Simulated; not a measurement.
# C4B4Tb2, PBE: a self-consistent calculation at fixed positions

Program: an electronic-structure code (development build), plane waves with its own PAW datasets. The cell is strained, with displaced atoms. It was generated, and needn't be a real material.

## Input

Lengths are in Å, energies in eV and positions fractional. Keys for the starting density, mixing and convergence are left out.

```yaml
crystal:
  lattice:
    - [5.359443, 0.002721, 0.020737]
    - [0.002721, 5.333087, -0.009008]
    - [0.013897, -0.006037, 3.586025]
  atoms:
    - { symbol: C, position: [0.147444, 0.649686, 0.474302] }
    - { symbol: C, position: [0.361664, 0.156141, 0.524337] }
    - { symbol: C, position: [0.821879, 0.354467, 0.508498] }
    - { symbol: C, position: [0.679827, 0.805372, 0.499735] }
    - { symbol: B, position: [0.378589, 0.844249, 0.485064] }
    - { symbol: B, position: [0.15144, 0.403104, 0.514822] }
    - { symbol: B, position: [0.631563, 0.168638, 0.502869] }
    - { symbol: B, position: [0.873431, 0.647978, 0.516722] }
    - { symbol: Tb, position: [0.010121, 0.014963, 0.040492] }
    - { symbol: Tb, position: [0.484033, 0.509664, 0.930011] }
kpoints:
  mp_grid: { grid: [4, 4, 5], shift: [0.0, 0.0, 0.5] }
magnetization:
  spin_polarized: false
scf:
  occupations: { method: fermi_dirac }
  lower_state_search: "off"
hamiltonian:
  pseudopotentials: { kind: paw }
  xc: pbe
basis:
  ecutwfc: 420
```

## Result

- Free energy: -21505.4037 eV per cell, -2150.5404 eV per atom (its zero depends on the PAW datasets)
- Energy extrapolated to zero smearing: -21504.6611 eV per cell
- Valence electrons: 66
- k-points at the start of the run: 42
- Spin: not polarised

Electrons near each atom are the smooth valence density's integral over a sphere (radii in Å: C 1.06, B 1.15, Tb 1.40). The spheres may overlap, only waves up to 11 Å⁻¹ are summed, and the values aren't ionic charges.

| Atom | Electrons |
|---|---|
| C 1 | 4.68 |
| C 2 | 4.24 |
| C 3 | 4.31 |
| C 4 | 4.33 |
| B 5 | 3.54 |
| B 6 | 3.93 |
| B 7 | 3.95 |
| B 8 | 4.47 |
| Tb 9 | 16.94 |
| Tb 10 | 17.18 |

Long-wave Fourier components of the smooth valence density, as its integral over the cell times exp(-iG·r), in electrons:

| h k l | d, Å | Re | Im |
|---|---|---|---|
| 1 0 0 | 5.359 | -0.40 | -1.90 |
| 0 1 0 | 5.333 | -1.99 | 0.33 |
| 1 1 0 | 3.782 | 20.7 | -0.54 |
| 1 -1 0 | 3.778 | 20.8 | 1.20 |
| 0 0 1 | 3.586 | 6.50 | 2.67 |
| 1 0 1 | 2.991 | 1.02 | -10.5 |
| 0 1 -1 | 2.980 | 1.76 | 6.77 |
| 0 1 1 | 2.971 | 2.25 | -8.79 |
| 1 0 -1 | 2.970 | 0.86 | 5.69 |
| 2 0 0 | 2.680 | 16.6 | 0.92 |
| 0 2 0 | 2.667 | 16.1 | -3.84 |
| 1 -1 1 | 2.611 | 23.0 | 4.99 |
| 1 1 1 | 2.606 | 23.0 | -0.65 |
| 1 1 -1 | 2.598 | 23.7 | -3.21 |

This state isn't known to be the ground state.
